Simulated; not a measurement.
# IPtO4Si2, PBE with spin-orbit coupling: a self-consistent calculation at fixed positions

Program: an electronic-structure code (development build), plane waves with its own PAW datasets. The cell is a known structure type with other elements put in, at an estimated volume. It was generated, and needn't be a real material.

## Input

Lengths are in Å, energies in eV and positions fractional. Keys for the starting density, mixing and convergence are left out.

```yaml
crystal:
  lattice:
    - [3.514659, 0.0, 0.0]
    - [0.0, 3.514659, 0.0]
    - [0.0, 0.0, 8.647263]
  atoms:
    - { symbol: I, position: [0.0, 0.0, 0.5] }
    - { symbol: Pt, position: [0.0, 0.0, 0.0] }
    - { symbol: O, position: [0.5, 0.0, 0.862] }
    - { symbol: O, position: [0.0, 0.5, 0.862] }
    - { symbol: O, position: [0.5, 0.0, 0.138] }
    - { symbol: O, position: [0.0, 0.5, 0.138] }
    - { symbol: Si, position: [0.5, 0.5, 0.7423] }
    - { symbol: Si, position: [0.5, 0.5, 0.2577] }
kpoints:
  mp_grid: { grid: [5, 5, 2], shift: [0.0, 0.0, 0.5] }
magnetization:
  noncollinear: true
  spin_orbit: true
scf:
  occupations: { method: fermi_dirac }
hamiltonian:
  pseudopotentials: { kind: paw_fr }
  xc: pbe
basis:
  ecutwfc: 420
```

## Result

- Free energy: -23608.5572 eV per cell, -2951.0697 eV per atom (its zero depends on the PAW datasets)
- Energy extrapolated to zero smearing: -23608.4677 eV per cell
- Valence electrons: 67
- k-points at the start of the run: 6
- Spin: spinor wavefunctions, with every site's spin moment under 0.01 μB

Electrons near each atom are the smooth valence density's integral over a sphere (radii in Å: I 1.40, Pt 1.40, O 0.95, Si 1.40). The spheres may overlap, only waves up to 11 Å⁻¹ are summed, and the values aren't ionic charges.

| Atom | Electrons |
|---|---|
| I 1 | 15.05 |
| Pt 2 | 17.19 |
| O 3 | 5.69 |
| O 4 | 5.69 |
| O 5 | 5.69 |
| O 6 | 5.69 |
| Si 7 | 3.36 |
| Si 8 | 3.36 |

Long-wave Fourier components of the smooth valence density, as its integral over the cell times exp(-iG·r), in electrons:

| h k l | d, Å | Re | Im |
|---|---|---|---|
| 0 0 1 | 8.647 | 15.5 | 0.00 |
| 0 0 2 | 4.324 | 19.3 | 0.00 |
| 0 1 0 | 3.515 | 20.7 | 0.00 |
| 1 0 0 | 3.515 | 20.7 | 0.00 |
| 0 1 1 | 3.256 | 0.95 | 0.00 |
| 0 1 -1 | 3.256 | 0.95 | 0.00 |
| 1 0 1 | 3.256 | 0.95 | 0.00 |
| 1 0 -1 | 3.256 | 0.95 | 0.00 |
| 0 0 3 | 2.882 | -13.7 | 0.00 |
| 0 1 2 | 2.727 | 20.4 | 0.00 |
| 0 1 -2 | 2.727 | 20.4 | 0.00 |
| 1 0 2 | 2.727 | 20.4 | 0.00 |
| 1 0 -2 | 2.727 | 20.4 | 0.00 |
| 1 1 0 | 2.485 | 2.83 | 0.00 |

This state isn't known to be the ground state.
